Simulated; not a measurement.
# Te3Se2La2, BLYP: a self-consistent calculation at fixed positions

Program: an electronic-structure code (development build), plane waves with its own PAW datasets. The cell is a crystal's, with a point defect. It was generated, and needn't be a real material.

## Input

Lengths are in Å, energies in eV and positions fractional. Keys for the starting density, mixing and convergence are left out.

```yaml
crystal:
  lattice:
    - [4.159001, -0.182423, 0.020683]
    - [2.618872, -13.189395, 0.037094]
    - [-0.02074, 0.009073, -4.144509]
  atoms:
    - { symbol: Te, position: [0.114993, 0.858234, 0.105112] }
    - { symbol: Te, position: [0.562357, 0.880898, 0.694818] }
    - { symbol: Te, position: [0.492526, 0.161276, 0.32539] }
    - { symbol: Se, position: [0.270405, 0.426406, 0.830778] }
    - { symbol: Se, position: [0.690853, 0.605995, 0.259894] }
    - { symbol: La, position: [0.204926, 0.648703, 0.841876] }
    - { symbol: La, position: [0.94475, 0.346727, 0.258066] }
kpoints:
  mp_grid: { grid: [5, 2, 4], shift: [0.0, 0.5, 0.5] }
magnetization:
  spin_polarized: false
scf:
  occupations: { method: fermi_dirac }
  lower_state_search: "off"
hamiltonian:
  pseudopotentials: { kind: paw }
  xc: blyp
basis:
  ecutwfc: 420
```

## Result

- Free energy: -44495.8722 eV per cell, -6356.5532 eV per atom (its zero depends on the PAW datasets)
- Energy extrapolated to zero smearing: -44495.7954 eV per cell
- Valence electrons: 102
- k-points at the start of the run: 20
- Spin: not polarised

Electrons near each atom are the smooth valence density's integral over a sphere (radii in Å: Te 1.40, Se 1.40, La 1.40). The spheres may overlap, only waves up to 11 Å⁻¹ are summed, and the values aren't ionic charges.

| Atom | Electrons |
|---|---|
| Te 1 | 14.29 |
| Te 2 | 14.18 |
| Te 3 | 14.08 |
| Se 4 | 15.25 |
| Se 5 | 15.25 |
| La 6 | 8.34 |
| La 7 | 8.28 |

Long-wave Fourier components of the smooth valence density, as its integral over the cell times exp(-iG·r), in electrons:

| h k l | d, Å | Re | Im |
|---|---|---|---|
| 0 1 0 | 13.062 | -9.01 | 11.8 |
| 0 2 0 | 6.531 | -1.26 | 12.1 |
| 0 3 0 | 4.354 | -15.0 | 13.0 |
| 1 1 0 | 4.151 | -12.1 | 6.49 |
| 0 0 1 | 4.144 | 8.50 | -9.43 |
| 1 0 0 | 4.044 | -12.7 | -8.41 |
| 0 1 -1 | 3.954 | -0.09 | 10.0 |
| 0 1 1 | 3.946 | -13.2 | 6.97 |
| 1 2 0 | 3.874 | 15.1 | 13.1 |
| 1 -1 0 | 3.627 | -2.10 | -1.64 |
| 0 2 -1 | 3.505 | 26.1 | 1.08 |
| 0 2 1 | 3.494 | -20.5 | 21.8 |
| 1 3 0 | 3.392 | -6.13 | 1.84 |
| 0 4 0 | 3.265 | -45.8 | 10.7 |

This state isn't known to be the ground state.
